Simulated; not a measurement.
# Mn2Si2Os, a composed functional: a self-consistent calculation at fixed positions

Program: an electronic-structure code (development build), plane waves with its own PAW datasets. The cell is a known structure type with other elements put in, at an estimated volume. It was generated, and needn't be a real material.

## Input

Lengths are in Å, energies in eV and positions fractional. Keys for the starting density, mixing and convergence are left out.

```yaml
crystal:
  lattice:
    - [0.0, 3.862927, 0.0]
    - [3.862927, 0.0, 0.0]
    - [1.931464, 1.931464, -4.981712]
  atoms:
    - { symbol: Mn, position: [0.75, 0.25, 0.5] }
    - { symbol: Mn, position: [0.25, 0.75, 0.5] }
    - { symbol: Si, position: [0.381, 0.381, 0.238] }
    - { symbol: Si, position: [0.619, 0.619, 0.762] }
    - { symbol: Os, position: [0.0, 0.0, 0.0] }
kpoints:
  mp_grid: { grid: [5, 5, 4], shift: [0.0, 0.0, 0.5] }
magnetization:
  spin_polarized: false
scf:
  occupations: { method: fermi_dirac, width: 0.0143 }
  lower_state_search: "off"
hamiltonian:
  pseudopotentials: { kind: paw }
  xc: { exchange: r2scan, correlation: pbe }
basis:
  ecutwfc: 500
```

## Result

- Free energy: -20476.4552 eV per cell, -4095.2910 eV per atom (its zero depends on the PAW datasets)
- Energy extrapolated to zero smearing: -20476.4528 eV per cell
- Valence electrons: 54
- k-points at the start of the run: 30
- Spin: not polarised

Electrons near each atom are the smooth valence density's integral over a sphere (radii in Å: Mn 1.40, Si 1.40, Os 1.40). The spheres may overlap, only waves up to 11 Å⁻¹ are summed, and the values aren't ionic charges.

| Atom | Electrons |
|---|---|
| Mn 1 | 14.87 |
| Mn 2 | 14.87 |
| Si 3 | 3.82 |
| Si 4 | 3.82 |
| Os 5 | 14.33 |

Long-wave Fourier components of the smooth valence density, as its integral over the cell times exp(-iG·r), in electrons:

| h k l | d, Å | Re | Im |
|---|---|---|---|
| 0 0 1 | 4.982 | -12.8 | 0.00 |
| 0 1 0 | 3.602 | 8.26 | 0.00 |
| 0 1 1 | 3.602 | 8.26 | 0.00 |
| 1 0 0 | 3.602 | 8.26 | 0.00 |
| 1 0 1 | 3.602 | 8.26 | 0.00 |
| 1 1 1 | 2.732 | -9.81 | 0.00 |
| 1 -1 0 | 2.732 | -9.81 | 0.00 |
| 0 1 2 | 2.518 | 8.13 | 0.00 |
| 1 0 2 | 2.518 | 8.13 | 0.00 |
| 0 1 -1 | 2.518 | 8.13 | 0.00 |
| 1 0 -1 | 2.518 | 8.13 | 0.00 |
| 0 0 2 | 2.491 | 24.6 | 0.00 |
| 1 1 0 | 2.395 | 24.4 | 0.00 |
| 1 1 2 | 2.395 | 24.4 | 0.00 |

This state isn't known to be the ground state.
